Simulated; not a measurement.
# S8B4Ba2, r2SCAN: a self-consistent calculation at fixed positions

Program: an electronic-structure code (development build), plane waves with its own PAW datasets. The cell is strained, with displaced atoms. It was generated, and needn't be a real material.

## Input

Lengths are in Å, energies in eV and positions fractional. Keys for the starting density, mixing and convergence are left out.

```yaml
crystal:
  lattice:
    - [6.906324, 0.003457, 0.031657]
    - [3.449079, -8.13844, 0.053361]
    - [2.214851, 0.028048, -5.802732]
  atoms:
    - { symbol: S, position: [0.342917, 0.01318, 0.734146] }
    - { symbol: S, position: [0.273077, 0.98447, 0.216875] }
    - { symbol: B, position: [0.876572, 0.721708, 0.621257] }
    - { symbol: B, position: [0.57332, 0.256789, 0.146624] }
    - { symbol: B, position: [0.448995, 0.039449, 0.969749] }
    - { symbol: B, position: [0.515351, 0.97971, 0.456662] }
    - { symbol: S, position: [0.414743, 0.282058, 0.938431] }
    - { symbol: S, position: [0.67414, 0.759254, 0.437575] }
    - { symbol: Ba, position: [0.881753, 0.315449, 0.564049] }
    - { symbol: Ba, position: [0.211205, 0.690337, 0.081772] }
    - { symbol: S, position: [0.713349, 0.091531, 0.342884] }
    - { symbol: S, position: [0.77553, 0.898978, 0.806194] }
    - { symbol: S, position: [0.178429, 0.561501, 0.594686] }
    - { symbol: S, position: [0.730093, 0.438117, 0.027999] }
kpoints:
  mp_grid: { grid: [3, 3, 3], shift: [0.0, 0.0, 0.5] }
magnetization:
  spin_polarized: false
scf:
  occupations: { method: fermi_dirac }
  lower_state_search: "off"
hamiltonian:
  pseudopotentials: { kind: paw }
  xc: r2scan
basis:
  ecutwfc: 500
```

## Result

- Free energy: -19812.3600 eV per cell, -1415.1686 eV per atom (its zero depends on the PAW datasets)
- Energy extrapolated to zero smearing: -19812.3600 eV per cell
- Valence electrons: 80
- k-points at the start of the run: 14
- Spin: not polarised

Electrons near each atom are the smooth valence density's integral over a sphere (radii in Å: S 1.32, B 1.15, Ba 1.40). The spheres may overlap, only waves up to 11 Å⁻¹ are summed, and the values aren't ionic charges.

| Atom | Electrons |
|---|---|
| S 1 | 5.83 |
| S 2 | 5.56 |
| B 3 | 2.88 |
| B 4 | 2.64 |
| B 5 | 3.21 |
| B 6 | 3.40 |
| S 7 | 5.45 |
| S 8 | 5.58 |
| Ba 9 | 7.31 |
| Ba 10 | 7.30 |
| S 11 | 5.52 |
| S 12 | 5.56 |
| S 13 | 5.30 |
| S 14 | 5.27 |

Long-wave Fourier components of the smooth valence density, as the integral over the cell of the density times exp(-iG·r), in electrons:

| h k l | d, Å | Re | Im |
|---|---|---|---|
| 0 1 0 | 8.140 | 7.00 | 0.27 |
| 1 1 0 | 6.012 | -5.10 | 3.89 |
| 1 0 0 | 6.003 | -6.63 | 3.05 |
| 0 0 1 | 5.813 | -0.12 | 1.35 |
| 1 0 1 | 5.103 | -8.57 | -5.84 |
| 1 1 1 | 5.083 | 6.20 | -3.73 |
| 0 1 -1 | 4.751 | -2.12 | -0.33 |
| 0 1 1 | 4.710 | -0.96 | -3.90 |
| 1 2 0 | 4.161 | -14.9 | -6.45 |
| 1 -1 0 | 4.151 | -14.1 | -4.90 |
| 0 2 0 | 4.070 | 0.95 | 1.66 |
| 1 -1 1 | 3.827 | 0.87 | -9.18 |
| 1 2 1 | 3.802 | 1.62 | 1.94 |
| 1 1 -1 | 3.632 | 7.65 | 10.2 |

This state isn't known to be the ground state.
